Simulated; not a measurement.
# LiBiF6, a composed functional: a self-consistent calculation at fixed positions

Program: an electronic-structure code (development build), plane waves with its own PAW datasets. The cell matches entry 1527496 of the Crystallography Open Database, at 1.016 times its volume per atom.

## Input

Lengths are in Å, energies in eV and positions fractional. Keys for the starting density, mixing and convergence are left out.

```yaml
crystal:
  lattice:
    - [5.208841, 0.0, 0.0]
    - [-2.604421, 4.510991, 0.0]
    - [0.0, -3.007324, 4.68839]
  atoms:
    - { symbol: Li, position: [0.5, 0.0, 0.5] }
    - { symbol: Bi, position: [0.0, 0.0, 0.0] }
    - { symbol: F, position: [0.399, 0.214, 0.24] }
    - { symbol: F, position: [0.026, 0.425, 0.24] }
    - { symbol: F, position: [0.815, 0.841, 0.24] }
    - { symbol: F, position: [0.601, 0.786, 0.76] }
    - { symbol: F, position: [0.974, 0.575, 0.76] }
    - { symbol: F, position: [0.185, 0.159, 0.76] }
kpoints:
  mp_grid: { grid: [4, 5, 4], shift: [0.0, 0.5, 0.5] }
magnetization:
  spin_polarized: false
scf:
  occupations: { method: fermi_dirac, width: 0.0208 }
  lower_state_search: "off"
hamiltonian:
  pseudopotentials: { kind: paw }
  xc: { exchange: { pbe: 0.8, b88: 0.2 }, correlation: pbe }
basis:
  ecutwfc: 420
```

## Result

- Free energy: -17460.9903 eV per cell, -2182.6238 eV per atom (its zero depends on the PAW datasets)
- Energy extrapolated to zero smearing: -17460.9903 eV per cell
- Valence electrons: 60
- k-points at the start of the run: 40
- Spin: not polarised

Electrons near each atom are the smooth valence density's integral over a sphere (radii in Å: Li 1.40, Bi 1.40, F 0.96). The spheres may overlap, only waves up to 11 Å⁻¹ are summed, and the values aren't ionic charges.

| Atom | Electrons |
|---|---|
| Li 1 | 2.29 |
| Bi 2 | 14.10 |
| F 3 | 6.76 |
| F 4 | 6.76 |
| F 5 | 6.76 |
| F 6 | 6.76 |
| F 7 | 6.76 |
| F 8 | 6.76 |

Long-wave Fourier components of the smooth valence density, as its integral over the cell times exp(-iG·r), in electrons:

| h k l | d, Å | Re | Im |
|---|---|---|---|
| 0 0 1 | 4.688 | 11.0 | 0.00 |
| 0 1 -1 | 4.295 | 15.4 | 0.00 |
| 1 0 0 | 4.295 | 15.4 | 0.00 |
| 1 -1 0 | 4.295 | 15.4 | 0.00 |
| 0 1 0 | 3.797 | 9.82 | 0.00 |
| 1 0 -1 | 3.797 | 9.82 | 0.00 |
| 1 -1 1 | 3.797 | 9.82 | 0.00 |
| 0 1 -2 | 2.773 | 10.9 | 0.00 |
| 1 0 1 | 2.773 | 10.9 | 0.00 |
| 1 -1 -1 | 2.773 | 10.9 | 0.00 |
| 1 1 -1 | 2.604 | -4.93 | 0.00 |
| 1 -2 1 | 2.604 | -4.93 | 0.00 |
| 2 -1 0 | 2.604 | -4.93 | 0.00 |
| 0 1 1 | 2.387 | -1.34 | 0.00 |

This state isn't known to be the ground state.
